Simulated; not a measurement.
# LiCd, a composed functional: a self-consistent calculation at fixed positions

Program: an electronic-structure code (development build), plane waves with its own PAW datasets. The cell is a known structure type with other elements put in, at an estimated volume. It was generated, and needn't be a real material.

## Input

Lengths are in Å, energies in eV and positions fractional. Keys for the starting density, mixing and convergence are left out.

```yaml
crystal:
  lattice:
    - [0.0, 2.61851, 2.61851]
    - [2.61851, 0.0, 2.61851]
    - [2.61851, 2.61851, 0.0]
  atoms:
    - { symbol: Li, position: [0.0, 0.0, 0.0] }
    - { symbol: Cd, position: [0.5, 0.5, 0.5] }
kpoints:
  mp_grid: { grid: [4, 4, 4], shift: [0, 0, 0] }
magnetization:
  spin_polarized: false
scf:
  occupations: { method: gaussian, width: 0.0562 }
hamiltonian:
  pseudopotentials: { kind: paw }
  xc: { preset: r2scan0, exx: 0.112 }
basis:
  ecutwfc: 500
```

## Result

The hybrid ran on the mesh above. Its free energy and density were then corrected to a 6×6×6 mesh, by adding the change that an r2SCAN run showed between the two meshes.

- Free energy: -8472.9265 eV per cell, -4236.4632 eV per atom (its zero depends on the PAW datasets)
- Valence electrons: 23
- k-points at the start of the run: 8
- Spin: not polarised

Electrons near each atom are the smooth valence density's integral over a sphere (radii in Å: Li 1.40, Cd 1.40). The spheres may overlap, only waves up to 11 Å⁻¹ are summed, and the values aren't ionic charges.

| Atom | Electrons |
|---|---|
| Li 1 | 2.94 |
| Cd 2 | 18.76 |

Long-wave Fourier components of the smooth valence density, as its integral over the cell times exp(-iG·r), in electrons:

| h k l | d, Å | Re | Im |
|---|---|---|---|
| 0 0 1 | 3.024 | -11.7 | 0.00 |
| 0 1 0 | 3.024 | -11.7 | 0.00 |
| 1 0 0 | 3.024 | -11.7 | 0.00 |
| 1 1 1 | 3.024 | -11.7 | 0.00 |
| 0 1 1 | 2.619 | 13.8 | 0.00 |
| 1 0 1 | 2.619 | 13.8 | 0.00 |
| 1 1 0 | 2.619 | 13.8 | 0.00 |
| 0 1 -1 | 1.852 | 9.80 | 0.00 |
| 1 0 -1 | 1.852 | 9.80 | 0.00 |
| 1 1 2 | 1.852 | 9.80 | 0.00 |
| 1 2 1 | 1.852 | 9.80 | 0.00 |
| 1 -1 0 | 1.852 | 9.80 | 0.00 |
| 2 1 1 | 1.852 | 9.80 | 0.00 |
| 0 1 2 | 1.579 | -5.18 | 0.00 |

This state isn't known to be the ground state.
